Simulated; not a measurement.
# Zn4Se4, r2SCAN: a self-consistent calculation at fixed positions

Program: an electronic-structure code (development build), plane waves with its own PAW datasets. The cell is strained, with displaced atoms. It was generated, and needn't be a real material.

## Input

Lengths are in Å, energies in eV and positions fractional. Keys for the starting density, mixing and convergence are left out.

```yaml
crystal:
  lattice:
    - [-2.767563, 5.498308, 2.826569]
    - [2.730562, -2.696624, 5.511078]
    - [2.771964, 2.748689, 0.005331]
  atoms:
    - { symbol: Zn, position: [0.984842, 0.992594, 0.967629] }
    - { symbol: Zn, position: [0.98465, 0.51151, 0.528834] }
    - { symbol: Zn, position: [0.499486, 0.736465, 0.761735] }
    - { symbol: Zn, position: [0.513713, 0.258051, 0.266029] }
    - { symbol: Se, position: [0.123548, 0.184679, 0.43029] }
    - { symbol: Se, position: [0.124511, 0.682346, 0.919571] }
    - { symbol: Se, position: [0.618195, 0.926808, 0.226529] }
    - { symbol: Se, position: [0.617994, 0.437756, 0.684722] }
kpoints:
  mp_grid: { grid: [3, 3, 5], shift: [0.0, 0.0, 0.5] }
magnetization:
  spin_polarized: false
scf:
  occupations: { method: methfessel_paxton, width: 0.0446 }
  lower_state_search: "off"
hamiltonian:
  pseudopotentials: { kind: paw }
  xc: r2scan
basis:
  ecutwfc: 500
```

## Result

- Free energy: -35221.2739 eV per cell, -4402.6592 eV per atom (its zero depends on the PAW datasets)
- Energy extrapolated to zero smearing: -35221.2739 eV per cell
- Valence electrons: 112
- k-points at the start of the run: 23
- Spin: not polarised

Electrons near each atom are the smooth valence density's integral over a sphere (radii in Å: Zn 1.40, Se 1.40). The spheres may overlap, only waves up to 11 Å⁻¹ are summed, and the values aren't ionic charges.

| Atom | Electrons |
|---|---|
| Zn 1 | 11.47 |
| Zn 2 | 11.50 |
| Zn 3 | 11.58 |
| Zn 4 | 11.49 |
| Se 5 | 15.22 |
| Se 6 | 15.31 |
| Se 7 | 15.29 |
| Se 8 | 15.39 |

Long-wave Fourier components of the smooth valence density, as its integral over the cell times exp(-iG·r), in electrons:

| h k l | d, Å | Re | Im |
|---|---|---|---|
| 0 1 0 | 6.631 | -2.04 | 2.09 |
| 1 0 0 | 6.417 | -0.74 | 2.13 |
| 1 -1 0 | 5.025 | 1.41 | -0.58 |
| 1 1 0 | 4.285 | 1.69 | 0.27 |
| 0 0 1 | 3.740 | -3.79 | 3.44 |
| 1 0 1 | 3.729 | 3.84 | 2.66 |
| 0 1 1 | 3.333 | -3.51 | -1.81 |
| 0 2 0 | 3.316 | -0.24 | -0.86 |
| 1 -1 1 | 3.307 | 2.28 | 1.73 |
| 2 0 0 | 3.208 | 36.7 | -43.7 |
| 1 1 1 | 3.196 | 32.3 | 44.9 |
| 0 1 -1 | 3.188 | 32.4 | 46.3 |
| 1 -2 0 | 3.156 | 35.7 | 45.8 |
| 2 -1 0 | 3.086 | -0.07 | -0.51 |

This state isn't known to be the ground state.
